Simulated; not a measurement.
# Ga2CdS4, PBE: a self-consistent calculation at fixed positions

Program: an electronic-structure code (development build), plane waves with its own PAW datasets. The cell is strained, with displaced atoms. It was generated, and needn't be a real material.

## Input

Lengths are in Å, energies in eV and positions fractional. Keys for the starting density, mixing and convergence are left out.

```yaml
crystal:
  lattice:
    - [0.038718, 5.680087, -0.03569]
    - [5.725021, 0.038718, -0.03354]
    - [2.912167, 2.891643, -5.23764]
  atoms:
    - { symbol: Ga, position: [0.503338, 0.485998, 0.996099] }
    - { symbol: Ga, position: [0.751834, 0.249443, 0.503621] }
    - { symbol: Cd, position: [0.000573, 0.01579, 0.00643] }
    - { symbol: S, position: [0.384206, 0.387383, 0.735538] }
    - { symbol: S, position: [0.585708, 0.130192, 0.283279] }
    - { symbol: S, position: [0.897212, 0.870981, 0.704682] }
    - { symbol: S, position: [0.109404, 0.606684, 0.290983] }
kpoints:
  mp_grid: { grid: [4, 4, 4], shift: [0.5, 0.0, 0.5] }
magnetization:
  spin_polarized: false
scf:
  occupations: { method: fermi_dirac, width: 0.0395 }
  lower_state_search: "off"
hamiltonian:
  pseudopotentials: { kind: paw }
  xc: pbe
basis:
  ecutwfc: 420
```

## Result

- Free energy: -19433.1182 eV per cell, -2776.1597 eV per atom (its zero depends on the PAW datasets)
- Energy extrapolated to zero smearing: -19433.1182 eV per cell
- Valence electrons: 70
- k-points at the start of the run: 32
- Spin: not polarised

Electrons near each atom are the smooth valence density's integral over a sphere (radii in Å: Ga 1.40, Cd 1.40, S 1.32). The spheres may overlap, only waves up to 11 Å⁻¹ are summed, and the values aren't ionic charges.

| Atom | Electrons |
|---|---|
| Ga 1 | 11.94 |
| Ga 2 | 12.14 |
| Cd 3 | 18.76 |
| S 4 | 5.35 |
| S 5 | 5.33 |
| S 6 | 5.24 |
| S 7 | 5.28 |

Long-wave Fourier components of the smooth valence density, as the integral over the cell of the density times exp(-iG·r), in electrons:

| h k l | d, Å | Re | Im |
|---|---|---|---|
| 0 0 1 | 5.202 | 13.3 | -0.14 |
| 0 1 1 | 5.040 | 5.05 | 6.71 |
| 1 0 1 | 5.011 | 4.64 | -11.5 |
| 0 1 0 | 4.991 | 5.17 | -13.7 |
| 1 0 0 | 4.959 | 5.92 | 10.3 |
| 1 1 1 | 4.059 | 15.5 | -1.62 |
| 1 -1 0 | 4.005 | 15.5 | -0.99 |
| 1 1 2 | 3.227 | 32.4 | -13.4 |
| 1 -1 1 | 3.174 | 32.3 | 11.0 |
| 1 1 0 | 3.174 | 31.9 | 10.5 |
| 1 -1 -1 | 3.172 | 32.9 | -10.2 |
| 0 1 2 | 2.982 | 5.19 | -13.0 |
| 1 0 2 | 2.976 | 6.21 | 7.37 |
| 0 1 -1 | 2.951 | 4.43 | 7.06 |

This state isn't known to be the ground state.
